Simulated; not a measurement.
# Cs2Ag2Sb4, PBE with spin-orbit coupling: a self-consistent calculation at fixed positions

Program: an electronic-structure code (development build), plane waves with its own PAW datasets. The cell is a known structure type with other elements put in, at an estimated volume. It was generated, and needn't be a real material.

## Input

Lengths are in Å, energies in eV and positions fractional. Keys for the starting density, mixing and convergence are left out.

```yaml
crystal:
  lattice:
    - [0.0, 4.502091, 0.0]
    - [9.787797, -2.251046, 0.0]
    - [0.0, 0.0, -5.851725]
  atoms:
    - { symbol: Cs, position: [0.583, 0.166, 0.75] }
    - { symbol: Cs, position: [0.417, 0.834, 0.25] }
    - { symbol: Ag, position: [0.2, 0.4, 0.25] }
    - { symbol: Ag, position: [0.8, 0.6, 0.75] }
    - { symbol: Sb, position: [0.929, 0.858, 0.75] }
    - { symbol: Sb, position: [0.071, 0.142, 0.25] }
    - { symbol: Sb, position: [0.22, 0.44, 0.75] }
    - { symbol: Sb, position: [0.78, 0.56, 0.25] }
kpoints:
  mp_grid: { grid: [4, 2, 3], shift: [0.5, 0.0, 0.5] }
magnetization:
  noncollinear: true
  spin_orbit: true
scf:
  occupations: { method: gaussian, width: 0.0334 }
hamiltonian:
  pseudopotentials: { kind: paw_fr }
  xc: pbe
basis:
  ecutwfc: 420
```

## Result

- Free energy: -52482.2611 eV per cell, -6560.2826 eV per atom (its zero depends on the PAW datasets)
- Energy extrapolated to zero smearing: -52482.2589 eV per cell
- Valence electrons: 116
- k-points at the start of the run: 8
- Spin: spinor wavefunctions, with every site's spin moment under 0.01 μB

Electrons near each atom are the smooth valence density's integral over a sphere (radii in Å: Cs 1.40, Ag 1.40, Sb 1.40). The spheres may overlap, only waves up to 11 Å⁻¹ are summed, and the values aren't ionic charges.

| Atom | Electrons |
|---|---|
| Cs 1 | 6.73 |
| Cs 2 | 6.73 |
| Ag 3 | 18.19 |
| Ag 4 | 18.19 |
| Sb 5 | 13.06 |
| Sb 6 | 13.06 |
| Sb 7 | 13.03 |
| Sb 8 | 13.03 |

Long-wave Fourier components of the smooth valence density, as its integral over the cell times exp(-iG·r), in electrons:

| h k l | d, Å | Re | Im |
|---|---|---|---|
| 0 1 0 | 9.788 | -29.9 | 0.00 |
| 0 1 1 | 5.023 | -19.0 | 0.00 |
| 0 1 -1 | 5.023 | 19.0 | 0.00 |
| 0 2 0 | 4.894 | 16.6 | 0.00 |
| 1 0 0 | 4.388 | 25.4 | 0.00 |
| 1 -1 0 | 4.388 | 25.4 | 0.00 |
| 0 2 1 | 3.754 | 0.30 | 0.00 |
| 0 2 -1 | 3.754 | -0.30 | 0.00 |
| 1 1 0 | 3.706 | -29.5 | 0.00 |
| 1 -2 0 | 3.706 | -29.5 | 0.00 |
| 1 0 1 | 3.510 | -19.4 | 0.00 |
| 1 0 -1 | 3.510 | 19.4 | 0.00 |
| 1 -1 1 | 3.510 | 19.4 | 0.00 |
| 1 -1 -1 | 3.510 | -19.4 | 0.00 |

This state isn't known to be the ground state.
